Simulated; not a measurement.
# Ca4Cd2As4, PBE: a self-consistent calculation at fixed positions

Program: an electronic-structure code (development build), plane waves with its own PAW datasets. The cell is strained, with displaced atoms. It was generated, and needn't be a real material.

## Input

Lengths are in Å, energies in eV and positions fractional. Keys for the starting density, mixing and convergence are left out.

```yaml
crystal:
  lattice:
    - [4.249077, 0.069245, 0.022556]
    - [1.992136, -8.010465, -0.097053]
    - [-0.037322, -0.093743, -6.92064]
  atoms:
    - { symbol: Ca, position: [0.302544, 0.404159, 0.430255] }
    - { symbol: Ca, position: [0.69684, 0.608652, 0.937111] }
    - { symbol: Ca, position: [0.468665, 0.066497, 0.77257] }
    - { symbol: Ca, position: [0.507554, 0.938993, 0.26672] }
    - { symbol: Cd, position: [0.083976, 0.796959, 0.609169] }
    - { symbol: Cd, position: [0.91945, 0.198708, 0.099138] }
    - { symbol: As, position: [0.083112, 0.867451, 0.97841] }
    - { symbol: As, position: [0.945751, 0.129667, 0.483529] }
    - { symbol: As, position: [0.31298, 0.36657, 0.000447] }
    - { symbol: As, position: [0.668852, 0.638449, 0.497622] }
kpoints:
  mp_grid: { grid: [4, 3, 3], shift: [0.5, 0.0, 0.0] }
magnetization:
  spin_polarized: false
scf:
  occupations: { method: fermi_dirac }
  lower_state_search: "off"
hamiltonian:
  pseudopotentials: { kind: paw }
  xc: pbe
basis:
  ecutwfc: 420
```

## Result

- Free energy: -43209.8288 eV per cell, -4320.9829 eV per atom (its zero depends on the PAW datasets)
- Energy extrapolated to zero smearing: -43209.8287 eV per cell
- Valence electrons: 140
- k-points at the start of the run: 18
- Spin: not polarised

Electrons near each atom are the smooth valence density's integral over a sphere (radii in Å: Ca 1.40, Cd 1.40, As 1.40). The spheres may overlap, only waves up to 11 Å⁻¹ are summed, and the values aren't ionic charges.

| Atom | Electrons |
|---|---|
| Ca 1 | 8.46 |
| Ca 2 | 8.47 |
| Ca 3 | 8.54 |
| Ca 4 | 8.55 |
| Cd 5 | 18.93 |
| Cd 6 | 18.92 |
| As 7 | 14.21 |
| As 8 | 14.18 |
| As 9 | 14.22 |
| As 10 | 14.22 |

Long-wave Fourier components of the smooth valence density, as its integral over the cell times exp(-iG·r), in electrons:

| h k l | d, Å | Re | Im |
|---|---|---|---|
| 0 1 0 | 8.040 | 14.2 | 0.91 |
| 0 0 1 | 6.918 | 1.10 | 0.73 |
| 0 1 1 | 5.315 | -19.4 | -18.3 |
| 0 1 -1 | 5.176 | 20.3 | -19.5 |
| 1 0 0 | 4.140 | 20.5 | -3.96 |
| 1 1 0 | 4.074 | 18.4 | -2.76 |
| 0 2 0 | 4.020 | -17.3 | -1.28 |
| 1 0 -1 | 3.579 | -6.21 | -8.17 |
| 1 0 1 | 3.527 | 7.41 | -5.94 |
| 0 2 1 | 3.517 | 0.19 | 16.8 |
| 1 1 -1 | 3.515 | 11.4 | 1.84 |
| 1 1 1 | 3.506 | -12.3 | 3.25 |
| 0 0 2 | 3.459 | 47.4 | -10.4 |
| 0 2 -1 | 3.436 | -1.21 | 19.9 |

This state isn't known to be the ground state.
